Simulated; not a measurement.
# P6N9, r2SCAN: a self-consistent calculation at fixed positions

Program: an electronic-structure code (development build), plane waves with its own PAW datasets. The cell is a crystal's, with a point defect. It was generated, and needn't be a real material.

## Input

Lengths are in Å, energies in eV and positions fractional. Keys for the starting density, mixing and convergence are left out.

```yaml
crystal:
  lattice:
    - [4.17427, 2.997682, 0.005045]
    - [4.178098, -3.00301, -0.005216]
    - [-0.072326, -3.014802, -8.524102]
  atoms:
    - { symbol: P, position: [0.504145, 0.494985, 0.005679] }
    - { symbol: P, position: [0.988383, 0.518877, 0.489619] }
    - { symbol: P, position: [0.028581, 0.929594, 0.688505] }
    - { symbol: P, position: [0.129837, 0.343068, 0.197105] }
    - { symbol: P, position: [0.455399, 0.082641, 0.810554] }
    - { symbol: P, position: [0.38787, 0.664788, 0.302863] }
    - { symbol: "N", position: [0.715333, 0.017692, 0.730552] }
    - { symbol: "N", position: [0.254855, 0.998404, 0.228632] }
    - { symbol: "N", position: [0.009154, 0.828044, 0.534193] }
    - { symbol: "N", position: [0.832612, 0.482466, 0.042329] }
    - { symbol: "N", position: [0.671619, 0.481789, 0.430132] }
    - { symbol: "N", position: [0.317095, 0.799206, 0.840094] }
    - { symbol: "N", position: [0.181819, 0.477621, 0.355459] }
    - { symbol: "N", position: [0.168233, 0.224892, 0.648557] }
    - { symbol: "N", position: [0.377533, 0.476156, 0.159001] }
kpoints:
  mp_grid: { grid: [4, 4, 2], shift: [0.0, 0.5, 0.5] }
magnetization:
  spin_polarized: false
scf:
  occupations: { method: gaussian, width: 0.0366 }
  lower_state_search: "off"
hamiltonian:
  pseudopotentials: { kind: paw }
  xc: r2scan
basis:
  ecutwfc: 500
```

## Result

- Free energy: -8019.0503 eV per cell, -534.6034 eV per atom (its zero depends on the PAW datasets)
- Energy extrapolated to zero smearing: -8019.0503 eV per cell
- Valence electrons: 75
- k-points at the start of the run: 16
- Spin: not polarised

Electrons near each atom are the smooth valence density's integral over a sphere (radii in Å: P 1.39, N 1.02). The spheres may overlap, only waves up to 11 Å⁻¹ are summed, and the values aren't ionic charges.

| Atom | Electrons |
|---|---|
| P 1 | 6.27 |
| P 2 | 6.59 |
| P 3 | 7.06 |
| P 4 | 7.05 |
| P 5 | 6.13 |
| P 6 | 7.56 |
| N 7 | 5.24 |
| N 8 | 5.34 |
| N 9 | 5.23 |
| N 10 | 5.18 |
| N 11 | 5.33 |
| N 12 | 5.31 |
| N 13 | 5.40 |
| N 14 | 5.29 |
| N 15 | 5.46 |

Long-wave Fourier components of the smooth valence density, as its integral over the cell times exp(-iG·r), in electrons:

| h k l | d, Å | Re | Im |
|---|---|---|---|
| 0 0 1 | 8.519 | -4.97 | -2.62 |
| 1 0 -1 | 4.692 | -4.09 | -2.09 |
| 0 1 0 | 4.691 | -8.01 | 0.97 |
| 0 1 1 | 4.685 | -3.12 | 18.0 |
| 1 0 0 | 4.673 | 1.96 | -12.3 |
| 0 0 2 | 4.260 | -6.28 | -2.46 |
| 1 1 0 | 4.176 | 2.43 | -1.95 |
| 1 1 -1 | 3.763 | 5.54 | -4.27 |
| 1 1 1 | 3.737 | -1.81 | -5.87 |
| 1 0 -2 | 3.712 | 6.17 | 20.7 |
| 0 1 -1 | 3.704 | -0.35 | -18.6 |
| 0 1 2 | 3.696 | -21.7 | -0.67 |
| 1 0 1 | 3.683 | -16.3 | 1.64 |
| 1 -1 -1 | 3.000 | -3.11 | 3.41 |

This state isn't known to be the ground state.
